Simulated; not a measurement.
# PtCoF6, r2SCAN: a self-consistent calculation at fixed positions

Program: an electronic-structure code (development build), plane waves with its own PAW datasets. The cell is strained, with displaced atoms. It was generated, and needn't be a real material.

## Input

Lengths are in Å, energies in eV and positions fractional. Keys for the starting density, mixing and convergence are left out.

```yaml
crystal:
  lattice:
    - [5.071806, 0.008009, -0.002587]
    - [-2.528967, 4.25512, 0.040545]
    - [-0.007006, -2.797685, 4.493673]
  atoms:
    - { symbol: Pt, position: [0.943813, 0.96859, 0.003816] }
    - { symbol: Co, position: [0.517326, 0.991617, 0.481603], spin: -1.63 }
    - { symbol: F, position: [0.22383, 0.772555, 0.746364] }
    - { symbol: F, position: [0.86525, 0.124973, 0.694883] }
    - { symbol: F, position: [0.675038, 0.550086, 0.772551] }
    - { symbol: F, position: [0.757093, 0.10283, 0.260102] }
    - { symbol: F, position: [0.212558, 0.928334, 0.254907] }
    - { symbol: F, position: [0.389364, 0.53759, 0.249991] }
kpoints:
  mp_grid: { grid: [4, 5, 4], shift: [0.0, 0.0, 0.0] }
magnetization:
  spin_polarized: true
scf:
  occupations: { method: fermi_dirac }
hamiltonian:
  pseudopotentials: { kind: paw }
  xc: r2scan
basis:
  ecutwfc: 500
```

## Result

- Free energy: -22517.5763 eV per cell, -2814.6970 eV per atom (its zero depends on the PAW datasets)
- Energy extrapolated to zero smearing: -22517.5639 eV per cell
- Valence electrons: 77
- k-points at the start of the run: 42
- Spin: collinear
- Total spin moment of the cell: about -3.0 μB

Electrons near each atom are the smooth valence density's integral over a sphere (radii in Å: Pt 1.40, Co 1.39, F 0.96). The spheres may overlap, only waves up to 11 Å⁻¹ are summed, and the values aren't ionic charges. The spin moments are the program's own, from other spheres that don't overlap.

| Atom | Electrons | Spin moment, μB |
|---|---|---|
| Pt 1 | 18.50 | 0.19 |
| Co 2 | 18.35 | -2.68 |
| F 3 | 6.67 | -0.05 |
| F 4 | 6.78 | -0.13 |
| F 5 | 7.17 | -0.01 |
| F 6 | 7.01 | -0.05 |
| F 7 | 6.81 | -0.03 |
| F 8 | 6.80 | -0.12 |

Long-wave Fourier components of the smooth valence density, as the integral over the cell of the density times exp(-iG·r), in electrons:

| h k l | d, Å | Re | Im |
|---|---|---|---|
| 0 0 1 | 4.519 | -2.33 | -2.37 |
| 1 0 0 | 4.164 | -2.12 | 6.16 |
| 1 -1 0 | 4.156 | -3.72 | 8.29 |
| 0 1 -1 | 4.042 | -0.35 | 10.6 |
| 1 0 -1 | 3.655 | 29.7 | -4.27 |
| 1 -1 1 | 3.645 | 30.7 | -2.57 |
| 0 1 0 | 3.636 | 29.0 | 7.10 |
| 1 0 1 | 2.688 | 13.0 | 6.76 |
| 1 -1 -1 | 2.688 | 18.0 | -3.08 |
| 0 1 -2 | 2.628 | 20.1 | -1.05 |
| 2 -1 0 | 2.536 | 5.26 | 5.87 |
| 1 1 -1 | 2.481 | 9.85 | 2.35 |
| 1 -2 1 | 2.474 | 4.52 | -2.87 |
| 0 1 1 | 2.307 | -7.05 | -3.08 |

This state isn't known to be the ground state.
